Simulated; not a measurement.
# Bi4O8Cd2, PBE: a self-consistent calculation at fixed positions

Program: an electronic-structure code (development build), plane waves with its own PAW datasets. The cell is a known structure type with other elements put in, then strained and with its atoms displaced. It was generated, and needn't be a real material.

## Input

Lengths are in Å, energies in eV and positions fractional. Keys for the starting density, mixing and convergence are left out.

```yaml
crystal:
  lattice:
    - [-0.039954, 4.557662, 4.528561]
    - [4.777413, -0.130759, 4.619367]
    - [4.81039, 4.681445, -0.163737]
  atoms:
    - { symbol: Bi, position: [0.620553, 0.623389, 0.599341] }
    - { symbol: Bi, position: [0.074283, 0.671293, 0.60472] }
    - { symbol: Bi, position: [0.669655, 0.616853, 0.116373] }
    - { symbol: Bi, position: [0.585116, 0.129149, 0.63335] }
    - { symbol: O, position: [0.873923, 0.845553, 0.870249] }
    - { symbol: O, position: [0.845198, 0.422786, 0.377333] }
    - { symbol: O, position: [0.842147, 0.934437, 0.388264] }
    - { symbol: O, position: [0.363052, 0.836682, 0.399384] }
    - { symbol: O, position: [0.433147, 0.872563, 0.877509] }
    - { symbol: O, position: [0.388937, 0.375516, 0.392737] }
    - { symbol: O, position: [0.864371, 0.380063, 0.874834] }
    - { symbol: O, position: [0.403928, 0.357494, 0.845589] }
    - { symbol: Cd, position: [0.020795, 0.982778, 0.986944] }
    - { symbol: Cd, position: [0.242202, 0.254503, 0.299743] }
kpoints:
  mp_grid: { grid: [4, 3, 3], shift: [0.5, 0.0, 0.5] }
magnetization:
  spin_polarized: false
scf:
  occupations: { method: fermi_dirac }
  lower_state_search: "off"
hamiltonian:
  pseudopotentials: { kind: paw }
  xc: pbe
basis:
  ecutwfc: 420
```

## Result

- Free energy: -70623.3819 eV per cell, -5044.5273 eV per atom (its zero depends on the PAW datasets)
- Energy extrapolated to zero smearing: -70623.3783 eV per cell
- Valence electrons: 148
- k-points at the start of the run: 18
- Spin: not polarised

Electrons near each atom are the smooth valence density's integral over a sphere (radii in Å: Bi 1.40, O 0.95, Cd 1.40). The spheres may overlap, only waves up to 11 Å⁻¹ are summed, and the values aren't ionic charges.

| Atom | Electrons |
|---|---|
| Bi 1 | 13.02 |
| Bi 2 | 13.01 |
| Bi 3 | 13.07 |
| Bi 4 | 13.29 |
| O 5 | 5.80 |
| O 6 | 5.81 |
| O 7 | 5.72 |
| O 8 | 5.71 |
| O 9 | 5.78 |
| O 10 | 5.79 |
| O 11 | 5.63 |
| O 12 | 5.63 |
| Cd 13 | 18.76 |
| Cd 14 | 18.92 |

Long-wave Fourier components of the smooth valence density, as its integral over the cell times exp(-iG·r), in electrons:

| h k l | d, Å | Re | Im |
|---|---|---|---|
| 0 0 1 | 5.571 | -8.37 | 2.34 |
| 0 1 0 | 5.520 | 0.52 | 3.43 |
| 1 0 0 | 5.374 | 0.24 | 3.82 |
| 1 1 1 | 5.314 | 0.69 | -2.82 |
| 0 1 1 | 4.813 | 1.09 | 9.22 |
| 1 0 1 | 4.680 | 2.98 | 2.88 |
| 1 1 0 | 4.650 | -4.61 | -0.22 |
| 0 1 -1 | 3.392 | 27.8 | -0.54 |
| 1 0 -1 | 3.371 | 28.5 | 7.06 |
| 1 -1 0 | 3.359 | 29.6 | -12.4 |
| 1 1 2 | 3.352 | 26.7 | -6.43 |
| 1 2 1 | 3.319 | 26.9 | -15.4 |
| 2 1 1 | 3.212 | 28.6 | -6.11 |
| 0 1 2 | 2.912 | 28.9 | 28.4 |

This state isn't known to be the ground state.
